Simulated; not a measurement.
# K2HfF6Na, a composed functional: a self-consistent calculation at fixed positions

Program: an electronic-structure code (development build), plane waves with its own PAW datasets. The cell is a known structure type with other elements put in, then strained and with its atoms displaced. It was generated, and needn't be a real material.

## Input

Lengths are in Å, energies in eV and positions fractional. Keys for the starting density, mixing and convergence are left out.

```yaml
crystal:
  lattice:
    - [-0.007627, 4.258986, 4.250261]
    - [4.28654, -0.017534, 4.260168]
    - [4.279349, 4.261702, -0.010343]
  atoms:
    - { symbol: K, position: [0.240807, 0.253175, 0.255513] }
    - { symbol: K, position: [0.755253, 0.752454, 0.756658] }
    - { symbol: Hf, position: [0.99664, 0.008641, 0.993491] }
    - { symbol: F, position: [0.773273, 0.240777, 0.230448] }
    - { symbol: F, position: [0.232107, 0.766915, 0.235743] }
    - { symbol: F, position: [0.244001, 0.752305, 0.764575] }
    - { symbol: F, position: [0.77055, 0.224719, 0.769396] }
    - { symbol: F, position: [0.251721, 0.232237, 0.750703] }
    - { symbol: F, position: [0.765974, 0.775015, 0.232274] }
    - { symbol: Na, position: [0.502659, 0.500706, 0.496744] }
kpoints:
  mp_grid: { grid: [4, 4, 4], shift: [0.5, 0.5, 0.5] }
magnetization:
  spin_polarized: false
scf:
  occupations: { method: fermi_dirac, width: 0.1356 }
  lower_state_search: "off"
hamiltonian:
  pseudopotentials: { kind: paw }
  xc: { exchange: { b88: 0.87, pbe: 0.13 }, correlation: pbe }
basis:
  ecutwfc: 420
```

## Result

- Free energy: -25194.0329 eV per cell, -2519.4033 eV per atom (its zero depends on the PAW datasets)
- Energy extrapolated to zero smearing: -25193.9006 eV per cell
- Valence electrons: 95
- k-points at the start of the run: 32
- Spin: not polarised

Electrons near each atom are the smooth valence density's integral over a sphere (radii in Å: K 1.40, Hf 1.40, F 0.96, Na 1.40). The spheres may overlap, only waves up to 11 Å⁻¹ are summed, and the values aren't ionic charges.

| Atom | Electrons |
|---|---|
| K 1 | 7.83 |
| K 2 | 7.83 |
| Hf 3 | 24.71 |
| F 4 | 6.76 |
| F 5 | 6.75 |
| F 6 | 6.74 |
| F 7 | 6.79 |
| F 8 | 6.75 |
| F 9 | 6.77 |
| Na 10 | 8.49 |

Long-wave Fourier components of the smooth valence density, as its integral over the cell times exp(-iG·r), in electrons:

| h k l | d, Å | Re | Im |
|---|---|---|---|
| 0 1 0 | 4.946 | 17.8 | -1.09 |
| 0 0 1 | 4.935 | 17.5 | 0.77 |
| 1 0 0 | 4.931 | 17.9 | 0.42 |
| 1 1 1 | 4.919 | 16.7 | 0.12 |
| 0 1 1 | 4.287 | 27.9 | 0.61 |
| 1 0 1 | 4.269 | 28.2 | 1.43 |
| 1 1 0 | 4.260 | 28.0 | 0.02 |
| 1 -1 0 | 3.030 | 23.6 | 2.40 |
| 0 1 -1 | 3.023 | 23.7 | -1.18 |
| 1 0 -1 | 3.022 | 23.6 | 1.98 |
| 1 2 1 | 3.022 | 23.5 | -0.70 |
| 1 1 2 | 3.020 | 23.5 | 0.64 |
| 2 1 1 | 3.009 | 23.5 | 0.24 |
| 0 2 1 | 2.586 | 11.3 | -1.16 |

This state isn't known to be the ground state.
